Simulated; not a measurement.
# NdBi5, r2SCAN: a self-consistent calculation at fixed positions

Program: an electronic-structure code (development build), plane waves with its own PAW datasets. The cell is a known structure type with other elements put in, at an estimated volume. It was generated, and needn't be a real material.

## Input

Lengths are in Å, energies in eV and positions fractional. Keys for the starting density, mixing and convergence are left out.

```yaml
crystal:
  lattice:
    - [0.0, 4.42703, 4.42703]
    - [4.42703, 0.0, 4.42703]
    - [4.42703, 4.42703, 0.0]
  atoms:
    - { symbol: Nd, position: [0.0, 0.0, 0.0] }
    - { symbol: Bi, position: [0.625, 0.625, 0.625] }
    - { symbol: Bi, position: [0.125, 0.625, 0.625] }
    - { symbol: Bi, position: [0.625, 0.625, 0.125] }
    - { symbol: Bi, position: [0.625, 0.125, 0.625] }
    - { symbol: Bi, position: [0.25, 0.25, 0.25] }
kpoints:
  mp_grid: { grid: [4, 4, 4], shift: [0.0, 0.0, 0.0] }
magnetization:
  spin_polarized: false
scf:
  occupations: { method: fermi_dirac }
  lower_state_search: standard
hamiltonian:
  pseudopotentials: { kind: paw }
  xc: r2scan
basis:
  ecutwfc: 500
```

## Result

- Free energy: -69397.8681 eV per cell, -11566.3114 eV per atom (its zero depends on the PAW datasets)
- Energy extrapolated to zero smearing: -69397.6586 eV per cell
- Valence electrons: 89
- k-points at the start of the run: 36 (the crystal's symmetry wasn't imposed)
- Spin: not polarised

Electrons near each atom are the smooth valence density's integral over a sphere (radii in Å: Nd 1.40, Bi 1.40). The spheres may overlap, only waves up to 11 Å⁻¹ are summed, and the values aren't ionic charges.

| Atom | Electrons |
|---|---|
| Nd 1 | 11.46 |
| Bi 2 | 12.93 |
| Bi 3 | 12.93 |
| Bi 4 | 12.93 |
| Bi 5 | 12.92 |
| Bi 6 | 12.79 |

Long-wave Fourier components of the smooth valence density, as its integral over the cell times exp(-iG·r), in electrons:

| h k l | d, Å | Re | Im |
|---|---|---|---|
| 0 0 1 | 5.112 | -6.25 | 4.80 |
| 0 1 0 | 5.112 | -6.25 | 4.80 |
| 1 0 0 | 5.112 | -6.25 | 4.80 |
| 1 1 1 | 5.112 | -6.25 | -4.80 |
| 0 1 1 | 4.427 | -1.50 | 0.00 |
| 1 0 1 | 4.427 | -1.50 | 0.00 |
| 1 1 0 | 4.427 | -1.50 | 0.00 |
| 0 1 -1 | 3.130 | 15.1 | 0.00 |
| 1 0 -1 | 3.130 | 15.0 | 0.00 |
| 1 1 2 | 3.130 | 15.0 | 0.00 |
| 1 2 1 | 3.130 | 15.1 | 0.00 |
| 1 -1 0 | 3.130 | 15.1 | 0.00 |
| 2 1 1 | 3.130 | 15.0 | 0.00 |
| 1 1 -1 | 2.670 | 15.3 | -16.6 |

This state isn't known to be the ground state.
